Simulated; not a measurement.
# LaO4, PBE: a self-consistent calculation at fixed positions

Program: an electronic-structure code (development build), plane waves with its own PAW datasets. The system is an isolated atom, molecule or cluster in a periodic box.

## Input

Lengths are in Å, energies in eV and positions fractional. Keys for the starting density, mixing and convergence are left out.

```yaml
crystal:
  lattice:
    - [15.896154, 0.0, 0.0]
    - [0.0, 15.896154, 0.0]
    - [0.0, 0.0, 15.896154]
  atoms:
    - { symbol: La, position: [0.5, 0.5, 0.5] }
    - { symbol: O, position: [0.640975742, 0.5, 0.5] }
    - { symbol: O, position: [0.5, 0.640975742, 0.5] }
    - { symbol: O, position: [0.359024258, 0.5, 0.5] }
    - { symbol: O, position: [0.5, 0.359024258, 0.5] }
kpoints:
  mp_grid: { grid: [1, 1, 1], shift: [0.0, 0.0, 0.0] }
magnetization:
  spin_polarized: true
scf:
  occupations: { method: fermi_dirac }
hamiltonian:
  pseudopotentials: { kind: paw }
  xc: pbe
basis:
  ecutwfc: 420
```

## Result

- Free energy: -8509.3040 eV per cell, -1701.8608 eV per atom (its zero depends on the PAW datasets)
- Energy extrapolated to zero smearing: -8509.2427 eV per cell
- Valence electrons: 35
- k-points at the start of the run: 1
- Spin: collinear
- Total spin moment of the cell: about 5.0 μB

Electrons near each atom are the smooth valence density's integral over a sphere (radii in Å: La 1.40, O 0.95). The spheres may overlap, only waves up to 11 Å⁻¹ are summed, and the values aren't ionic charges. The spin moments are the program's own, from other spheres that don't overlap.

| Atom | Electrons | Spin moment, μB |
|---|---|---|
| La 1 | 8.41 | 0.13 |
| O 2 | 5.28 | 1.11 |
| O 3 | 5.28 | 1.11 |
| O 4 | 5.28 | 1.11 |
| O 5 | 5.28 | 1.11 |

Long-wave Fourier components of the smooth valence density, as its integral over the cell times exp(-iG·r), in electrons:

| h k l | d, Å | Re | Im |
|---|---|---|---|
| 0 0 1 | 15.896 | -34.3 | 0.00 |
| 0 1 0 | 15.896 | -29.7 | 0.00 |
| 1 0 0 | 15.896 | -29.7 | 0.00 |
| 0 1 1 | 11.240 | 29.2 | 0.00 |
| 0 1 -1 | 11.240 | 29.2 | 0.00 |
| 1 0 1 | 11.240 | 29.2 | 0.00 |
| 1 0 -1 | 11.240 | 29.2 | 0.00 |
| 1 1 0 | 11.240 | 24.7 | 0.00 |
| 1 -1 0 | 11.240 | 24.7 | 0.00 |
| 1 1 1 | 9.178 | -24.2 | 0.00 |
| 1 1 -1 | 9.178 | -24.2 | 0.00 |
| 1 -1 1 | 9.178 | -24.2 | 0.00 |
| 1 -1 -1 | 9.178 | -24.2 | 0.00 |
| 0 0 2 | 7.948 | 32.4 | 0.00 |

This state isn't known to be the ground state.
